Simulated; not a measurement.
# CaO, a composed functional: a self-consistent calculation at fixed positions

Program: an electronic-structure code (development build), plane waves with its own PAW datasets. The cell matches entry 9006742 of the Crystallography Open Database, at 0.985 times its volume per atom.

## Input

Lengths are in Å, energies in eV and positions fractional. Keys for the starting density, mixing and convergence are left out.

```yaml
crystal:
  lattice:
    - [0.0, 2.4810891, 2.4810891]
    - [2.4810891, 0.0, 2.4810891]
    - [2.4810891, 2.4810891, 0.0]
  atoms:
    - { symbol: Ca, position: [0.0, 0.0, 0.0] }
    - { symbol: O, position: [0.5, 0.5, 0.5] }
kpoints:
  mp_grid: { grid: [6, 6, 6], shift: [0.0, 0.0, 0.0] }
magnetization:
  spin_polarized: false
scf:
  occupations: { method: fermi_dirac }
  lower_state_search: "off"
hamiltonian:
  pseudopotentials: { kind: paw }
  xc: { exchange: slater, correlation: lda }
basis:
  ecutwfc: 420
```

## Result

- Free energy: -2331.4087 eV per cell, -1165.7044 eV per atom (its zero depends on the PAW datasets)
- Energy extrapolated to zero smearing: -2331.4087 eV per cell
- Valence electrons: 16
- k-points at the start of the run: 16
- Spin: not polarised

Electrons near each atom are the smooth valence density's integral over a sphere (radii in Å: Ca 1.40, O 0.95). The spheres may overlap, only waves up to 11 Å⁻¹ are summed, and the values aren't ionic charges.

| Atom | Electrons |
|---|---|
| Ca 1 | 8.55 |
| O 2 | 5.58 |

Long-wave Fourier components of the smooth valence density, as its integral over the cell times exp(-iG·r), in electrons:

| h k l | d, Å | Re | Im |
|---|---|---|---|
| 0 0 1 | 2.865 | 1.01 | 0.00 |
| 0 1 0 | 2.865 | 1.01 | 0.00 |
| 1 0 0 | 2.865 | 1.01 | 0.00 |
| 1 1 1 | 2.865 | 1.01 | 0.00 |
| 0 1 1 | 2.481 | 8.64 | 0.00 |
| 1 0 1 | 2.481 | 8.64 | 0.00 |
| 1 1 0 | 2.481 | 8.64 | 0.00 |
| 1 2 1 | 1.754 | 5.21 | 0.00 |
| 2 1 1 | 1.754 | 5.21 | 0.00 |
| 0 1 -1 | 1.754 | 5.21 | 0.00 |
| 1 0 -1 | 1.754 | 5.21 | 0.00 |
| 1 1 2 | 1.754 | 5.21 | 0.00 |
| 1 -1 0 | 1.754 | 5.21 | 0.00 |
| 0 1 2 | 1.496 | 0.28 | 0.00 |

This state isn't known to be the ground state.
